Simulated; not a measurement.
# Tb2Ge2, PBE: a self-consistent calculation at fixed positions

Program: an electronic-structure code (development build), plane waves with its own PAW datasets. The cell is a known structure type with other elements put in, at an estimated volume. It was generated, and needn't be a real material.

## Input

Lengths are in Å, energies in eV and positions fractional. Keys for the starting density, mixing and convergence are left out.

```yaml
crystal:
  lattice:
    - [2.95268845, 5.9053769, 2.95268845]
    - [2.95268845, 0.0, 2.95268845]
    - [-2.95268845, 0.0, 2.95268845]
  atoms:
    - { symbol: Tb, position: [0.0, 0.5, 0.5] }
    - { symbol: Tb, position: [0.5, 0.5, 0.0] }
    - { symbol: Ge, position: [0.0, 0.0, 0.0] }
    - { symbol: Ge, position: [0.5, 0.0, 0.5] }
kpoints:
  mp_grid: { grid: [3, 5, 4], shift: [0.0, 0.0, 0.0] }
magnetization:
  spin_polarized: true
scf:
  occupations: { method: fermi_dirac, width: 0.1453 }
hamiltonian:
  pseudopotentials: { kind: paw }
  xc: pbe
basis:
  ecutwfc: 420
```

## Result

- Free energy: -28480.2539 eV per cell, -7120.0635 eV per atom (its zero depends on the PAW datasets)
- Energy extrapolated to zero smearing: -28479.8392 eV per cell
- Valence electrons: 66
- k-points at the start of the run: 24
- Spin: collinear
- Total spin moment of the cell: about 12.0 μB

Electrons near each atom are the smooth valence density's integral over a sphere (radii in Å: Tb 1.40, Ge 1.40). The spheres may overlap, only waves up to 11 Å⁻¹ are summed, and the values aren't ionic charges. The spin moments are the program's own, from other spheres that don't overlap.

| Atom | Electrons | Spin moment, μB |
|---|---|---|
| Tb 1 | 16.76 | 5.96 |
| Tb 2 | 16.76 | 5.96 |
| Ge 3 | 12.96 | -0.04 |
| Ge 4 | 12.96 | -0.04 |

Long-wave Fourier components of the smooth valence density, as the integral over the cell of the density times exp(-iG·r), in electrons:

| h k l | d, Å | Re | Im |
|---|---|---|---|
| 0 1 0 | 3.409 | -4.35 | 0.00 |
| 1 0 1 | 3.409 | -4.34 | 0.00 |
| 1 0 -1 | 3.409 | -4.34 | 0.00 |
| 2 1 0 | 3.409 | -4.35 | 0.00 |
| 1 1 1 | 2.953 | 41.8 | 0.00 |
| 1 1 -1 | 2.953 | 41.8 | 0.00 |
| 2 0 0 | 2.953 | 41.8 | 0.00 |
| 3 1 1 | 2.088 | 31.1 | 0.00 |
| 3 1 -1 | 2.088 | 31.1 | 0.00 |
| 0 0 2 | 2.088 | 31.1 | 0.00 |
| 1 -1 1 | 2.088 | 31.1 | 0.00 |
| 1 -1 -1 | 2.088 | 31.1 | 0.00 |
| 2 2 0 | 2.088 | 31.1 | 0.00 |
| 0 1 -2 | 1.780 | 0.28 | 0.00 |

This state isn't known to be the ground state. An open f shell has many self-consistent states, and a run often ends in a higher one.
